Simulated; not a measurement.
# Te6Ga6, revPBE: a self-consistent calculation at fixed positions

Program: an electronic-structure code (development build), plane waves with its own PAW datasets. The cell is disordered. It was generated, and needn't be a real material.

## Input

Lengths are in Å, energies in eV and positions fractional. Keys for the starting density, mixing and convergence are left out.

```yaml
crystal:
  lattice:
    - [6.920462, -0.722478, -0.220074]
    - [1.296825, 7.252376, 0.754509]
    - [0.835224, 0.200681, 7.376443]
  atoms:
    - { symbol: Te, position: [0.530974, 0.131093, 0.845801] }
    - { symbol: Te, position: [0.932104, 0.288839, 0.950723] }
    - { symbol: Te, position: [0.940455, 0.017204, 0.350258] }
    - { symbol: Te, position: [0.093783, 0.560944, 0.200828] }
    - { symbol: Ga, position: [0.198698, 0.642415, 0.584881] }
    - { symbol: Ga, position: [0.019724, 0.904866, 0.830913] }
    - { symbol: Ga, position: [0.589456, 0.802438, 0.609452] }
    - { symbol: Ga, position: [0.191032, 0.232211, 0.579807] }
    - { symbol: Te, position: [0.512886, 0.310616, 0.234422] }
    - { symbol: Te, position: [0.389095, 0.88258, 0.232442] }
    - { symbol: Ga, position: [0.697742, 0.661066, 0.000635] }
    - { symbol: Ga, position: [0.783816, 0.42592, 0.554244] }
kpoints:
  mp_grid: { grid: [3, 3, 3], shift: [0.5, 0.0, 0.0] }
magnetization:
  spin_polarized: false
scf:
  occupations: { method: fermi_dirac }
  lower_state_search: "off"
hamiltonian:
  pseudopotentials: { kind: paw }
  xc: revpbe
basis:
  ecutwfc: 420
```

## Result

- Free energy: -64637.8571 eV per cell, -5386.4881 eV per atom (its zero depends on the PAW datasets)
- Energy extrapolated to zero smearing: -64637.7243 eV per cell
- Valence electrons: 174
- k-points at the start of the run: 14
- Spin: not polarised

Electrons near each atom are the smooth valence density's integral over a sphere (radii in Å: Te 1.40, Ga 1.40). The spheres may overlap, only waves up to 11 Å⁻¹ are summed, and the values aren't ionic charges.

| Atom | Electrons |
|---|---|
| Te 1 | 13.95 |
| Te 2 | 13.95 |
| Te 3 | 13.90 |
| Te 4 | 13.93 |
| Ga 5 | 11.60 |
| Ga 6 | 11.57 |
| Ga 7 | 11.59 |
| Ga 8 | 11.62 |
| Te 9 | 13.91 |
| Te 10 | 13.92 |
| Ga 11 | 11.60 |
| Ga 12 | 11.57 |

Long-wave Fourier components of the smooth valence density, as the integral over the cell of the density times exp(-iG·r), in electrons:

| h k l | d, Å | Re | Im |
|---|---|---|---|
| 0 0 1 | 7.328 | -2.88 | -3.78 |
| 0 1 0 | 7.312 | 3.11 | -4.09 |
| 1 0 0 | 6.929 | 7.44 | 3.36 |
| 0 1 1 | 5.591 | 3.84 | 2.63 |
| 1 0 1 | 5.216 | -11.8 | 18.0 |
| 1 1 0 | 5.184 | -2.12 | -5.93 |
| 1 -1 0 | 4.888 | -13.4 | -1.67 |
| 1 0 -1 | 4.871 | 7.69 | 9.77 |
| 0 1 -1 | 4.842 | -0.77 | -10.4 |
| 1 1 1 | 4.573 | 2.26 | -8.18 |
| 1 -1 -1 | 4.158 | -3.16 | -16.7 |
| 1 -1 1 | 3.981 | -6.72 | -3.35 |
| 1 1 -1 | 3.957 | -11.7 | 9.53 |
| 0 0 2 | 3.664 | -4.10 | -8.58 |

This state isn't known to be the ground state.
